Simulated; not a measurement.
# GaHSiCa, PBEsol: a self-consistent calculation at fixed positions

Program: an electronic-structure code (development build), plane waves with its own PAW datasets. The cell is a crystal's, with a point defect. It was generated, and needn't be a real material.

## Input

Lengths are in Å, energies in eV and positions fractional. Keys for the starting density, mixing and convergence are left out.

```yaml
crystal:
  lattice:
    - [2.041, 3.586977, -0.005201]
    - [-1.990245, 3.557673, -0.019464]
    - [0.016492, -0.016465, 4.599067]
  atoms:
    - { symbol: Ga, position: [0.613931, 0.684313, 0.584363] }
    - { symbol: H, position: [0.662333, 0.68621, 0.936673] }
    - { symbol: Si, position: [0.298478, 0.373954, 0.432625] }
    - { symbol: Ca, position: [0.019244, 0.955003, 0.003394] }
kpoints:
  mp_grid: { grid: [5, 5, 4], shift: [0.0, 0.5, 0.5] }
magnetization:
  spin_polarized: false
scf:
  occupations: { method: fermi_dirac }
  lower_state_search: "off"
hamiltonian:
  pseudopotentials: { kind: paw }
  xc: pbesol
basis:
  ecutwfc: 420
```

## Result

- Free energy: -6175.4878 eV per cell, -1543.8720 eV per atom (its zero depends on the PAW datasets)
- Energy extrapolated to zero smearing: -6175.4864 eV per cell
- Valence electrons: 28
- k-points at the start of the run: 50
- Spin: not polarised

Electrons near each atom are the smooth valence density's integral over a sphere (radii in Å: Ga 1.40, H 0.66, Si 1.40, Ca 1.40). The spheres may overlap, only waves up to 11 Å⁻¹ are summed, and the values aren't ionic charges.

| Atom | Electrons |
|---|---|
| Ga 1 | 12.40 |
| H 2 | 0.68 |
| Si 3 | 3.38 |
| Ca 4 | 8.51 |

Long-wave Fourier components of the smooth valence density, as its integral over the cell times exp(-iG·r), in electrons:

| h k l | d, Å | Re | Im |
|---|---|---|---|
| 0 0 1 | 4.599 | -3.35 | 4.69 |
| 1 1 0 | 3.572 | 2.07 | -7.53 |
| 1 0 0 | 3.532 | -2.08 | 4.75 |
| 0 1 0 | 3.489 | 0.64 | 10.3 |
| 1 1 -1 | 2.831 | 2.69 | 8.29 |
| 1 1 1 | 2.811 | 12.3 | 5.47 |
| 1 0 1 | 2.805 | 7.34 | -7.81 |
| 1 0 -1 | 2.798 | 14.3 | -0.87 |
| 0 1 -1 | 2.793 | 12.9 | -2.63 |
| 0 1 1 | 2.767 | 3.81 | -6.02 |
| 0 0 2 | 2.299 | 8.65 | -6.31 |
| 2 1 0 | 2.063 | 10.3 | 3.83 |
| 1 2 0 | 2.037 | 10.8 | 2.22 |
| 1 -1 0 | 2.015 | 10.1 | 1.66 |

This state isn't known to be the ground state.
